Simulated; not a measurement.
# K2Mg2F6, PBE: a self-consistent calculation at fixed positions

Program: an electronic-structure code (development build), plane waves with its own PAW datasets. The cell is a slab in vacuum. It was generated, and needn't be a real material.

## Input

Lengths are in Å, energies in eV and positions fractional. Keys for the starting density, mixing and convergence are left out.

```yaml
crystal:
  lattice:
    - [3.815646, 0.0, 0.0]
    - [0.083178, 3.784593, 0.0]
    - [0.0, 0.0, 23.20969956]
  atoms:
    - { symbol: K, position: [0.52488, 0.490487, 0.3662262] }
    - { symbol: K, position: [0.411864, 0.523254, 0.53671639] }
    - { symbol: Mg, position: [0.973305, 0.953098, 0.4539811] }
    - { symbol: Mg, position: [0.8772, 0.012304, 0.6337738] }
    - { symbol: F, position: [0.016491, 0.065134, 0.37423402] }
    - { symbol: F, position: [0.913828, 0.014893, 0.54241653] }
    - { symbol: F, position: [0.987781, 0.558756, 0.45150481] }
    - { symbol: F, position: [0.918603, 0.435796, 0.61944694] }
    - { symbol: F, position: [0.468175, 0.958143, 0.45146012] }
    - { symbol: F, position: [0.407749, 0.025666, 0.62920178] }
kpoints:
  mp_grid: { grid: [5, 5, 1], shift: [0.0, 0.5, 0.0] }
magnetization:
  spin_polarized: false
scf:
  occupations: { method: gaussian, width: 0.191 }
  lower_state_search: "off"
hamiltonian:
  pseudopotentials: { kind: paw }
  xc: pbe
efield:
  axis: 3
  dipole_correction: true
basis:
  ecutwfc: 420
```

## Result

- Free energy: -11784.3676 eV per cell, -1178.4368 eV per atom (its zero depends on the PAW datasets)
- Energy extrapolated to zero smearing: -11784.3676 eV per cell
- Valence electrons: 80
- k-points at the start of the run: 13
- Spin: not polarised

Electrons near each atom are the smooth valence density's integral over a sphere (radii in Å: K 1.40, Mg 1.40, F 0.96). The spheres may overlap, only waves up to 11 Å⁻¹ are summed, and the values aren't ionic charges.

| Atom | Electrons |
|---|---|
| K 1 | 7.89 |
| K 2 | 7.91 |
| Mg 3 | 12.04 |
| Mg 4 | 10.70 |
| F 5 | 6.75 |
| F 6 | 6.75 |
| F 7 | 6.94 |
| F 8 | 6.82 |
| F 9 | 6.80 |
| F 10 | 6.77 |

Long-wave Fourier components of the smooth valence density, as its integral over the cell times exp(-iG·r), in electrons:

| h k l | d, Å | Re | Im |
|---|---|---|---|
| 0 0 1 | 23.210 | -65.6 | 2.47 |
| 0 0 2 | 11.605 | 31.3 | -2.09 |
| 0 0 3 | 7.737 | 3.17 | -2.15 |
| 0 0 4 | 5.802 | -20.1 | 8.65 |
| 0 0 5 | 4.642 | 15.3 | -14.0 |
| 0 0 6 | 3.868 | 1.01 | 14.9 |
| 1 0 0 | 3.815 | 13.7 | 5.79 |
| 0 1 0 | 3.785 | 15.3 | -0.44 |
| 1 0 1 | 3.764 | -15.1 | -2.11 |
| 1 0 -1 | 3.764 | -8.57 | -6.09 |
| 0 1 1 | 3.735 | -9.84 | 3.35 |
| 0 1 -1 | 3.735 | -14.9 | -5.96 |
| 1 0 2 | 3.624 | 11.5 | -1.35 |
| 1 0 -2 | 3.624 | 2.48 | 1.62 |

This state isn't known to be the ground state.
